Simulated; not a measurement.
# LiMg2OsO6, BLYP: a self-consistent calculation at fixed positions

Program: an electronic-structure code (development build), plane waves with its own PAW datasets. The cell is a known structure type with other elements put in, at an estimated volume. It was generated, and needn't be a real material.

## Input

Lengths are in Å, energies in eV and positions fractional. Keys for the starting density, mixing and convergence are left out.

```yaml
crystal:
  lattice:
    - [0.0, 3.586465, 3.586465]
    - [3.586465, 0.0, 3.586465]
    - [3.586465, 3.586465, 0.0]
  atoms:
    - { symbol: Li, position: [0.5, 0.5, 0.5] }
    - { symbol: Mg, position: [0.25, 0.25, 0.25] }
    - { symbol: Mg, position: [0.75, 0.75, 0.75] }
    - { symbol: Os, position: [0.0, 0.0, 0.0] }
    - { symbol: O, position: [0.767, 0.233, 0.233] }
    - { symbol: O, position: [0.233, 0.767, 0.233] }
    - { symbol: O, position: [0.233, 0.767, 0.767] }
    - { symbol: O, position: [0.767, 0.233, 0.767] }
    - { symbol: O, position: [0.233, 0.233, 0.767] }
    - { symbol: O, position: [0.767, 0.767, 0.233] }
kpoints:
  mp_grid: { grid: [4, 4, 4], shift: [0.0, 0.0, 0.0] }
magnetization:
  spin_polarized: false
scf:
  occupations: { method: cold, width: 0.1538 }
  lower_state_search: "off"
hamiltonian:
  pseudopotentials: { kind: paw }
  xc: blyp
total_charge: 1
basis:
  ecutwfc: 420
```

## Result

- Free energy: -18889.3780 eV per cell, -1888.9378 eV per atom (its zero depends on the PAW datasets)
- Energy extrapolated to zero smearing: -18889.3780 eV per cell
- Valence electrons: 74
- k-points at the start of the run: 8
- Spin: not polarised

Electrons near each atom are the smooth valence density's integral over a sphere (radii in Å: Li 1.40, Mg 1.40, Os 1.40, O 0.95). The spheres may overlap, only waves up to 11 Å⁻¹ are summed, and the values aren't ionic charges.

| Atom | Electrons |
|---|---|
| Li 1 | 4.65 |
| Mg 2 | 8.55 |
| Mg 3 | 8.55 |
| Os 4 | 19.68 |
| O 5 | 5.99 |
| O 6 | 5.99 |
| O 7 | 5.99 |
| O 8 | 5.99 |
| O 9 | 5.99 |
| O 10 | 5.99 |

Long-wave Fourier components of the smooth valence density, as its integral over the cell times exp(-iG·r), in electrons:

| h k l | d, Å | Re | Im |
|---|---|---|---|
| 0 0 1 | 4.141 | 12.2 | 0.00 |
| 0 1 0 | 4.141 | 12.2 | 0.00 |
| 1 0 0 | 4.141 | 12.2 | 0.00 |
| 1 1 1 | 4.141 | 12.2 | 0.00 |
| 0 1 1 | 3.587 | 7.48 | 0.00 |
| 1 0 1 | 3.587 | 7.48 | 0.00 |
| 1 1 0 | 3.587 | 7.48 | 0.00 |
| 0 1 -1 | 2.536 | 14.4 | 0.00 |
| 1 0 -1 | 2.536 | 14.4 | 0.00 |
| 1 1 2 | 2.536 | 14.4 | 0.00 |
| 1 2 1 | 2.536 | 14.4 | 0.00 |
| 1 -1 0 | 2.536 | 14.4 | 0.00 |
| 2 1 1 | 2.536 | 14.4 | 0.00 |
| 0 1 2 | 2.163 | 3.50 | 0.00 |

This state isn't known to be the ground state.
